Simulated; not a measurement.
# Mg6Ce2, PBE: a self-consistent calculation at fixed positions

Program: an electronic-structure code (development build), plane waves with its own PAW datasets. The cell is strained, with displaced atoms. It was generated, and needn't be a real material.

## Input

Lengths are in Å, energies in eV and positions fractional. Keys for the starting density, mixing and convergence are left out.

```yaml
crystal:
  lattice:
    - [-3.797, 0.015663, 3.781462]
    - [3.825229, 0.143461, 3.809692]
    - [0.127798, 7.687668, 0.159123]
  atoms:
    - { symbol: Mg, position: [0.017552, 0.490078, 0.241876] }
    - { symbol: Mg, position: [0.523272, 0.00901, 0.778385] }
    - { symbol: Mg, position: [0.017525, 0.530588, 0.745172] }
    - { symbol: Mg, position: [0.461393, 0.942173, 0.232893] }
    - { symbol: Mg, position: [0.001478, 0.958677, 0.500646] }
    - { symbol: Mg, position: [0.517451, 0.5211, 0.981201] }
    - { symbol: Ce, position: [0.001317, 0.035686, 0.016674], spin: 1.0 }
    - { symbol: Ce, position: [0.491606, 0.498957, 0.531863], spin: -1.0 }
kpoints:
  mp_grid: { grid: [4, 4, 3], shift: [0.0, 0.0, 0.0] }
magnetization:
  spin_polarized: true
scf:
  occupations: { method: gaussian, width: 0.1814 }
hamiltonian:
  pseudopotentials: { kind: paw }
  xc: pbe
basis:
  ecutwfc: 420
```

## Result

- Free energy: -24693.3929 eV per cell, -3086.6741 eV per atom (its zero depends on the PAW datasets)
- Energy extrapolated to zero smearing: -24693.2646 eV per cell
- Valence electrons: 84
- k-points at the start of the run: 26
- Spin: collinear
- Total spin moment of the cell: about -0.1 μB

Electrons near each atom are the smooth valence density's integral over a sphere (radii in Å: Mg 1.40, Ce 1.40). The spheres may overlap, only waves up to 11 Å⁻¹ are summed, and the values aren't ionic charges. The spin moments are the program's own, from other spheres that don't overlap.

| Atom | Electrons | Spin moment, μB |
|---|---|---|
| Mg 1 | 8.87 | 0.01 |
| Mg 2 | 8.91 | 0.00 |
| Mg 3 | 8.94 | -0.01 |
| Mg 4 | 8.90 | 0.00 |
| Mg 5 | 8.79 | 0.00 |
| Mg 6 | 8.83 | -0.01 |
| Ce 7 | 9.36 | 0.98 |
| Ce 8 | 9.33 | -1.03 |

Long-wave Fourier components of the smooth valence density, as its integral over the cell times exp(-iG·r), in electrons:

| h k l | d, Å | Re | Im |
|---|---|---|---|
| 0 0 1 | 7.679 | 2.94 | 2.02 |
| 0 1 0 | 5.393 | -0.84 | 5.14 |
| 1 0 0 | 5.359 | 0.32 | -2.41 |
| 0 1 1 | 4.528 | 1.63 | -5.21 |
| 1 0 1 | 4.407 | -7.18 | -1.98 |
| 1 0 -1 | 4.382 | -0.86 | 4.52 |
| 0 1 -1 | 4.308 | -0.81 | 0.12 |
| 0 0 2 | 3.840 | -3.09 | -2.30 |
| 1 -1 0 | 3.809 | -3.22 | 2.12 |
| 1 1 0 | 3.793 | -1.78 | -1.20 |
| 1 -1 -1 | 3.459 | -4.29 | 1.99 |
| 1 1 1 | 3.458 | -9.89 | -4.87 |
| 1 -1 1 | 3.369 | 0.10 | 4.72 |
| 1 1 -1 | 3.346 | 5.35 | -6.03 |

This state isn't known to be the ground state. An open f shell has many self-consistent states, and a run often ends in a higher one.
